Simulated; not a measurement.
# In2, PBE: a self-consistent calculation at fixed positions

Program: an electronic-structure code (development build), plane waves with its own PAW datasets. The system is an isolated atom, molecule or cluster in a periodic box.

## Input

Lengths are in Å, energies in eV and positions fractional. Keys for the starting density, mixing and convergence are left out.

```yaml
crystal:
  lattice:
    - [10.158079, 0.0, 0.0]
    - [0.0, 8.312163, 0.0]
    - [0.0, 0.0, 9.057779]
  atoms:
    - { symbol: In, position: [0.733171, 0.00045, 0.289897] }
    - { symbol: In, position: [0.975538, 0.071651, 0.261712] }
kpoints:
  mp_grid: { grid: [1, 1, 1], shift: [0.0, 0.0, 0.0] }
magnetization:
  spin_polarized: false
scf:
  occupations: { method: fermi_dirac }
  lower_state_search: "off"
hamiltonian:
  pseudopotentials: { kind: paw }
  xc: pbe
basis:
  ecutwfc: 420
```

## Result

- Free energy: -11191.9280 eV per cell, -5595.9640 eV per atom (its zero depends on the PAW datasets)
- Energy extrapolated to zero smearing: -11191.7481 eV per cell
- Valence electrons: 26
- k-points at the start of the run: 1
- Spin: not polarised

Electrons near each atom are the smooth valence density's integral over a sphere (radii in Å: In 1.40). The spheres may overlap, only waves up to 11 Å⁻¹ are summed, and the values aren't ionic charges.

| Atom | Electrons |
|---|---|
| In 1 | 11.38 |
| In 2 | 11.38 |

Long-wave Fourier components of the smooth valence density, as its integral over the cell times exp(-iG·r), in electrons:

| h k l | d, Å | Re | Im |
|---|---|---|---|
| 1 0 0 | 10.158 | 10.8 | 14.1 |
| 0 0 1 | 9.058 | -3.87 | -23.6 |
| 0 1 0 | 8.312 | 22.6 | -5.20 |
| 1 0 1 | 6.761 | 12.2 | -13.0 |
| 1 0 -1 | 6.761 | -13.3 | 7.14 |
| 1 1 0 | 6.433 | 9.65 | 7.95 |
| 1 -1 0 | 6.433 | 8.04 | 17.6 |
| 0 1 1 | 6.124 | -8.31 | -20.3 |
| 0 1 -1 | 6.124 | 1.36 | 21.0 |
| 1 1 1 | 5.245 | 6.62 | -11.4 |
| 1 1 -1 | 5.245 | -7.59 | 6.66 |
| 1 -1 1 | 5.245 | 15.7 | -10.6 |
| 1 -1 -1 | 5.245 | -16.4 | 4.50 |
| 2 0 0 | 5.079 | -0.29 | 1.10 |

This state isn't known to be the ground state.
